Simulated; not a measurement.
# Ti5Se8Hg, PBE: a self-consistent calculation at fixed positions

Program: an electronic-structure code (development build), plane waves with its own PAW datasets. The cell is a known structure type with other elements put in, at an estimated volume. It was generated, and needn't be a real material.

## Input

Lengths are in Å, energies in eV and positions fractional. Keys for the starting density, mixing and convergence are left out.

```yaml
crystal:
  lattice:
    - [0.0, 3.556846, 0.0]
    - [9.316944, -1.778423, 0.0]
    - [2.206626, 0.0, -8.76554]
  atoms:
    - { symbol: Ti, position: [0.154, 0.308, 0.5061] }
    - { symbol: Ti, position: [0.846, 0.692, 0.4939] }
    - { symbol: Ti, position: [0.7919, 0.5838, 0.849] }
    - { symbol: Ti, position: [0.2081, 0.4162, 0.151] }
    - { symbol: Se, position: [0.6606, 0.3212, 0.9993] }
    - { symbol: Se, position: [0.3394, 0.6788, 0.0007] }
    - { symbol: Se, position: [0.9268, 0.8536, 0.6767] }
    - { symbol: Se, position: [0.0732, 0.1464, 0.3233] }
    - { symbol: Ti, position: [0.5, 0.0, 0.5] }
    - { symbol: Se, position: [0.2584, 0.5168, 0.6618] }
    - { symbol: Se, position: [0.7416, 0.4832, 0.3382] }
    - { symbol: Se, position: [0.586, 0.172, 0.6838] }
    - { symbol: Se, position: [0.414, 0.828, 0.3162] }
    - { symbol: Hg, position: [0.0, 0.0, 0.0] }
kpoints:
  mp_grid: { grid: [5, 2, 2], shift: [0.5, 0.5, 0.5] }
magnetization:
  spin_polarized: false
scf:
  occupations: { method: gaussian, width: 0.2494 }
  lower_state_search: "off"
hamiltonian:
  pseudopotentials: { kind: paw }
  xc: pbe
basis:
  ecutwfc: 420
```

## Result

- Free energy: -70079.5076 eV per cell, -5005.6791 eV per atom (its zero depends on the PAW datasets)
- Energy extrapolated to zero smearing: -70079.3451 eV per cell
- Valence electrons: 208
- k-points at the start of the run: 10
- Spin: not polarised

Electrons near each atom are the smooth valence density's integral over a sphere (radii in Å: Ti 1.40, Se 1.40, Hg 1.40). The spheres may overlap, only waves up to 11 Å⁻¹ are summed, and the values aren't ionic charges.

| Atom | Electrons |
|---|---|
| Ti 1 | 11.03 |
| Ti 2 | 11.03 |
| Ti 3 | 11.02 |
| Ti 4 | 11.02 |
| Se 5 | 15.10 |
| Se 6 | 15.10 |
| Se 7 | 15.20 |
| Se 8 | 15.20 |
| Ti 9 | 11.04 |
| Se 10 | 15.21 |
| Se 11 | 15.21 |
| Se 12 | 15.10 |
| Se 13 | 15.10 |
| Hg 14 | 18.46 |

Long-wave Fourier components of the smooth valence density, as its integral over the cell times exp(-iG·r), in electrons:

| h k l | d, Å | Re | Im |
|---|---|---|---|
| 0 1 0 | 9.035 | -7.85 | 0.00 |
| 0 0 1 | 8.765 | -12.9 | 0.00 |
| 0 1 1 | 7.236 | -14.3 | 0.00 |
| 0 1 -1 | 5.641 | 0.96 | 0.00 |
| 0 2 0 | 4.518 | 8.08 | 0.00 |
| 0 2 1 | 4.486 | 19.4 | 0.00 |
| 0 1 2 | 4.386 | -1.95 | 0.00 |
| 0 0 2 | 4.383 | 18.5 | 0.00 |
| 0 2 -1 | 3.667 | -8.95 | 0.00 |
| 0 2 2 | 3.618 | 8.37 | 0.00 |
| 0 1 -2 | 3.612 | 12.0 | 0.00 |
| 1 0 0 | 3.490 | 6.29 | 0.00 |
| 1 -1 0 | 3.490 | 6.29 | 0.00 |
| 1 0 1 | 3.296 | -10.2 | 0.00 |

This state isn't known to be the ground state.
